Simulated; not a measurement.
# GaPd2, r2SCAN: a self-consistent calculation at fixed positions

Program: an electronic-structure code (development build), plane waves with its own PAW datasets. The cell is a known structure type with other elements put in, then strained and with its atoms displaced. It was generated, and needn't be a real material.

## Input

Lengths are in Å, energies in eV and positions fractional. Keys for the starting density, mixing and convergence are left out.

```yaml
crystal:
  lattice:
    - [-0.005145, 3.76696, -0.00788]
    - [3.770614, -0.005145, 0.002718]
    - [1.879412, 1.89054, -4.595826]
  atoms:
    - { symbol: Ga, position: [0.053114, 0.089738, 0.95515] }
    - { symbol: Pd, position: [0.754413, 0.291464, 0.501534] }
    - { symbol: Pd, position: [0.202323, 0.729209, 0.476983] }
kpoints:
  mp_grid: { grid: [5, 5, 4], shift: [0.0, 0.5, 0.5] }
magnetization:
  spin_polarized: false
scf:
  occupations: { method: fermi_dirac, width: 0.0356 }
  lower_state_search: "off"
hamiltonian:
  pseudopotentials: { kind: paw }
  xc: r2scan
basis:
  ecutwfc: 500
```

## Result

- Free energy: -17760.7534 eV per cell, -5920.2511 eV per atom (its zero depends on the PAW datasets)
- Energy extrapolated to zero smearing: -17760.7505 eV per cell
- Valence electrons: 49
- k-points at the start of the run: 50
- Spin: not polarised

Electrons near each atom are the smooth valence density's integral over a sphere (radii in Å: Ga 1.40, Pd 1.40). The spheres may overlap, only waves up to 11 Å⁻¹ are summed, and the values aren't ionic charges.

| Atom | Electrons |
|---|---|
| Ga 1 | 11.68 |
| Pd 2 | 17.34 |
| Pd 3 | 17.35 |

Long-wave Fourier components of the smooth valence density, as the integral over the cell of the density times exp(-iG·r), in electrons:

| h k l | d, Å | Re | Im |
|---|---|---|---|
| 0 0 1 | 4.593 | -19.1 | 1.04 |
| 1 0 1 | 3.490 | 3.61 | -1.76 |
| 0 1 0 | 3.490 | 3.16 | -4.87 |
| 0 1 1 | 3.486 | 16.3 | -2.69 |
| 1 0 0 | 3.480 | 13.3 | -2.60 |
| 1 -1 0 | 2.669 | -12.3 | -2.26 |
| 1 1 1 | 2.661 | -11.9 | -7.56 |
| 1 0 2 | 2.381 | 13.2 | 3.33 |
| 0 1 -1 | 2.379 | 7.38 | -6.14 |
| 0 1 2 | 2.375 | 1.40 | -0.43 |
| 1 0 -1 | 2.371 | 4.71 | -4.62 |
| 1 -1 1 | 2.311 | 24.1 | 8.53 |
| 1 1 2 | 2.305 | 22.6 | 0.64 |
| 1 -1 -1 | 2.303 | 25.4 | 2.01 |

This state isn't known to be the ground state.
